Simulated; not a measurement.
# Mo12Dy4, PBE: a self-consistent calculation at fixed positions

Program: an electronic-structure code (development build), plane waves with its own PAW datasets. The cell is a slab in vacuum. It was generated, and needn't be a real material.

## Input

Lengths are in Å, energies in eV and positions fractional. Keys for the starting density, mixing and convergence are left out.

```yaml
crystal:
  lattice:
    - [10.268823, 0.0, 0.0]
    - [-0.061908, -4.561408, 0.0]
    - [0.0, 0.0, 18.180839]
  atoms:
    - { symbol: Mo, position: [0.04294, 0.273815, 0.02903] }
    - { symbol: Mo, position: [0.54404, 0.71845, 0.052938] }
    - { symbol: Mo, position: [0.470528, 0.193257, 0.213345] }
    - { symbol: Mo, position: [0.941092, 0.739181, 0.236457] }
    - { symbol: Mo, position: [0.85224, 0.189146, 0.318213] }
    - { symbol: Mo, position: [0.351978, 0.726349, 0.155725] }
    - { symbol: Mo, position: [0.635996, 0.227327, 0.120131] }
    - { symbol: Mo, position: [0.154026, 0.746345, 0.345563] }
    - { symbol: Dy, position: [0.324332, 0.245461, 0.056759] }
    - { symbol: Dy, position: [0.855577, 0.761398, 0.027317] }
    - { symbol: Dy, position: [0.161308, 0.266559, 0.244709] }
    - { symbol: Dy, position: [0.664619, 0.739064, 0.215986] }
    - { symbol: Mo, position: [0.907347, 0.281045, 0.147634] }
    - { symbol: Mo, position: [0.395011, 0.742334, 0.319771] }
    - { symbol: Mo, position: [0.597403, 0.210258, 0.334496] }
    - { symbol: Mo, position: [0.113801, 0.733176, 0.117434] }
kpoints:
  mp_grid: { grid: [2, 4, 1], shift: [0.5, 0.0, 0.0] }
magnetization:
  spin_polarized: false
scf:
  occupations: { method: fermi_dirac }
  lower_state_search: "off"
hamiltonian:
  pseudopotentials: { kind: paw }
  xc: pbe
basis:
  ecutwfc: 420
```

## Result

- Free energy: -101858.2279 eV per cell, -6366.1392 eV per atom (its zero depends on the PAW datasets)
- Energy extrapolated to zero smearing: -101856.5402 eV per cell
- Valence electrons: 248
- k-points at the start of the run: 4
- Spin: not polarised

Electrons near each atom are the smooth valence density's integral over a sphere (radii in Å: Mo 1.40, Dy 1.40). The spheres may overlap, only waves up to 11 Å⁻¹ are summed, and the values aren't ionic charges.

| Atom | Electrons |
|---|---|
| Mo 1 | 12.62 |
| Mo 2 | 12.51 |
| Mo 3 | 12.87 |
| Mo 4 | 12.59 |
| Mo 5 | 12.36 |
| Mo 6 | 12.73 |
| Mo 7 | 12.75 |
| Mo 8 | 12.46 |
| Dy 9 | 17.99 |
| Dy 10 | 17.91 |
| Dy 11 | 17.95 |
| Dy 12 | 18.06 |
| Mo 13 | 12.59 |
| Mo 14 | 12.40 |
| Mo 15 | 12.49 |
| Mo 16 | 12.57 |

Long-wave Fourier components of the smooth valence density, as its integral over the cell times exp(-iG·r), in electrons:

| h k l | d, Å | Re | Im |
|---|---|---|---|
| 0 0 1 | 18.181 | 83.3 | -173 |
| 1 0 0 | 10.268 | 1.38 | -2.22 |
| 0 0 2 | 9.090 | -40.7 | -55.8 |
| 1 0 1 | 8.941 | 3.31 | 7.08 |
| 1 0 -1 | 8.941 | 8.61 | -2.75 |
| 1 0 2 | 6.806 | 9.10 | 2.55 |
| 1 0 -2 | 6.806 | 7.96 | -3.00 |
| 0 0 3 | 6.060 | 26.1 | -10.1 |
| 1 0 3 | 5.219 | 2.62 | 1.79 |
| 1 0 -3 | 5.219 | 17.0 | -5.92 |
| 2 0 0 | 5.134 | 9.41 | -0.85 |
| 2 0 1 | 4.941 | -1.46 | 8.42 |
| 2 0 -1 | 4.941 | 17.0 | 17.2 |
| 0 1 0 | 4.561 | 0.68 | 1.76 |

This state isn't known to be the ground state.
